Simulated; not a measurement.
# Br4Au4Pt, PBE: a self-consistent calculation at fixed positions

Program: an electronic-structure code (development build), plane waves with its own PAW datasets. The cell is a crystal's, with a point defect. It was generated, and needn't be a real material.

## Input

Lengths are in Å, energies in eV and positions fractional. Keys for the starting density, mixing and convergence are left out.

```yaml
crystal:
  lattice:
    - [4.35228, 0.018233, 0.024929]
    - [0.018233, 4.324728, 0.005885]
    - [0.070481, 0.016638, 12.288502]
  atoms:
    - { symbol: Br, position: [0.246576, 0.232196, 0.165425] }
    - { symbol: Br, position: [0.29182, 0.25223, 0.626994] }
    - { symbol: Br, position: [0.767953, 0.724078, 0.344661] }
    - { symbol: Br, position: [0.824186, 0.727189, 0.825552] }
    - { symbol: Au, position: [0.027635, 0.019759, 0.002577] }
    - { symbol: Au, position: [0.514297, 0.996228, 0.485437] }
    - { symbol: Au, position: [0.524546, 0.549179, 0.011922] }
    - { symbol: Au, position: [0.956039, 0.50931, 0.531274] }
    - { symbol: Pt, position: [0.271162, 0.774091, 0.729498] }
kpoints:
  mp_grid: { grid: [4, 4, 2], shift: [0.5, 0.5, 0.5] }
magnetization:
  spin_polarized: false
scf:
  occupations: { method: fermi_dirac }
  lower_state_search: "off"
hamiltonian:
  pseudopotentials: { kind: paw }
  xc: pbe
basis:
  ecutwfc: 420
```

## Result

- Free energy: -76249.1692 eV per cell, -8472.1299 eV per atom (its zero depends on the PAW datasets)
- Energy extrapolated to zero smearing: -76249.1598 eV per cell
- Valence electrons: 122
- k-points at the start of the run: 16
- Spin: not polarised

Electrons near each atom are the smooth valence density's integral over a sphere (radii in Å: Br 1.40, Au 1.40, Pt 1.40). The spheres may overlap, only waves up to 11 Å⁻¹ are summed, and the values aren't ionic charges.

| Atom | Electrons |
|---|---|
| Br 1 | 6.09 |
| Br 2 | 6.83 |
| Br 3 | 6.17 |
| Br 4 | 6.30 |
| Au 5 | 17.75 |
| Au 6 | 18.05 |
| Au 7 | 17.67 |
| Au 8 | 18.02 |
| Pt 9 | 17.15 |

Long-wave Fourier components of the smooth valence density, as its integral over the cell times exp(-iG·r), in electrons:

| h k l | d, Å | Re | Im |
|---|---|---|---|
| 0 0 1 | 12.288 | -3.77 | 16.9 |
| 0 0 2 | 6.144 | 41.7 | -11.1 |
| 1 0 0 | 4.352 | -0.94 | -9.09 |
| 0 1 0 | 4.325 | 1.79 | 17.7 |
| 1 0 1 | 4.117 | 14.5 | -0.17 |
| 0 0 3 | 4.096 | 6.53 | -11.1 |
| 1 0 -1 | 4.088 | -9.96 | -7.21 |
| 0 1 1 | 4.083 | -13.5 | -1.70 |
| 0 1 -1 | 4.076 | 14.5 | 1.72 |
| 1 0 2 | 3.571 | -15.1 | 12.0 |
| 0 1 2 | 3.541 | -8.99 | -2.89 |
| 1 0 -2 | 3.532 | 13.6 | 17.6 |
| 0 1 -2 | 3.532 | 8.82 | -17.2 |
| 1 1 0 | 3.080 | -1.96 | -12.6 |

This state isn't known to be the ground state.
